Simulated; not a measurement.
# Cd2H4O3, HSE06: a self-consistent calculation at fixed positions

Program: an electronic-structure code (development build), plane waves with its own PAW datasets. The cell is a crystal's, with a point defect. It was generated, and needn't be a real material.

## Input

Lengths are in Å, energies in eV and positions fractional. Keys for the starting density, mixing and convergence are left out.

```yaml
crystal:
  lattice:
    - [-0.074261, 0.122737, 3.401982]
    - [5.321099, -0.03362, 0.017597]
    - [2.593078, 5.039535, 1.893353]
  atoms:
    - { symbol: Cd, position: [0.85239, 0.845843, 0.303908] }
    - { symbol: Cd, position: [0.151513, 0.156023, 0.689117] }
    - { symbol: H, position: [0.166659, 0.669645, 0.684152] }
    - { symbol: H, position: [0.829189, 0.354448, 0.327887] }
    - { symbol: H, position: [0.833801, 0.497988, 0.999626] }
    - { symbol: O, position: [0.497353, 0.117779, 0.992697] }
    - { symbol: O, position: [0.218697, 0.593351, 0.562584] }
    - { symbol: H, position: [0.2497, 0.657766, 0.000428] }
    - { symbol: O, position: [0.944691, 0.684291, 0.997165] }
kpoints:
  mp_grid: { grid: [4, 3, 2], shift: [0, 0, 0] }
magnetization:
  spin_polarized: false
scf:
  occupations: { method: fermi_dirac }
hamiltonian:
  pseudopotentials: { kind: paw }
  xc: hse06
basis:
  ecutwfc: 420
```

## Result

The hybrid ran on the mesh above. Its free energy and density were then corrected to a 6×4×4 mesh, by adding the change that a PBE run showed between the two meshes.

- Free energy: -18277.4996 eV per cell, -2030.8333 eV per atom (its zero depends on the PAW datasets)
- Valence electrons: 62
- k-points at the start of the run: 14
- Spin: not polarised

Electrons near each atom are the smooth valence density's integral over a sphere (radii in Å: Cd 1.40, H 0.66, O 0.95). The spheres may overlap, only waves up to 11 Å⁻¹ are summed, and the values aren't ionic charges.

| Atom | Electrons |
|---|---|
| Cd 1 | 18.70 |
| Cd 2 | 18.71 |
| H 3 | 1.15 |
| H 4 | 0.57 |
| H 5 | 0.85 |
| O 6 | 5.58 |
| O 7 | 5.93 |
| H 8 | 0.84 |
| O 9 | 5.93 |

Long-wave Fourier components of the smooth valence density, as its integral over the cell times exp(-iG·r), in electrons:

| h k l | d, Å | Re | Im |
|---|---|---|---|
| 0 0 1 | 4.985 | -5.38 | 2.03 |
| 0 1 0 | 4.715 | 14.2 | 4.38 |
| 0 1 1 | 4.672 | 22.3 | -2.11 |
| 1 0 1 | 3.288 | 17.1 | 5.92 |
| 1 0 0 | 3.145 | 17.8 | -3.14 |
| 1 -1 0 | 2.886 | 17.7 | -4.77 |
| 1 1 1 | 2.839 | 15.3 | 2.87 |
| 0 1 -1 | 2.833 | -18.9 | 1.14 |
| 0 1 2 | 2.805 | -23.7 | 4.74 |
| 0 2 1 | 2.660 | 23.9 | -3.14 |
| 1 -1 1 | 2.574 | -10.8 | -10.8 |
| 1 1 2 | 2.527 | -10.5 | 6.41 |
| 0 0 2 | 2.492 | -6.84 | -2.82 |
| 1 0 2 | 2.466 | -25.9 | -2.87 |

This state isn't known to be the ground state.
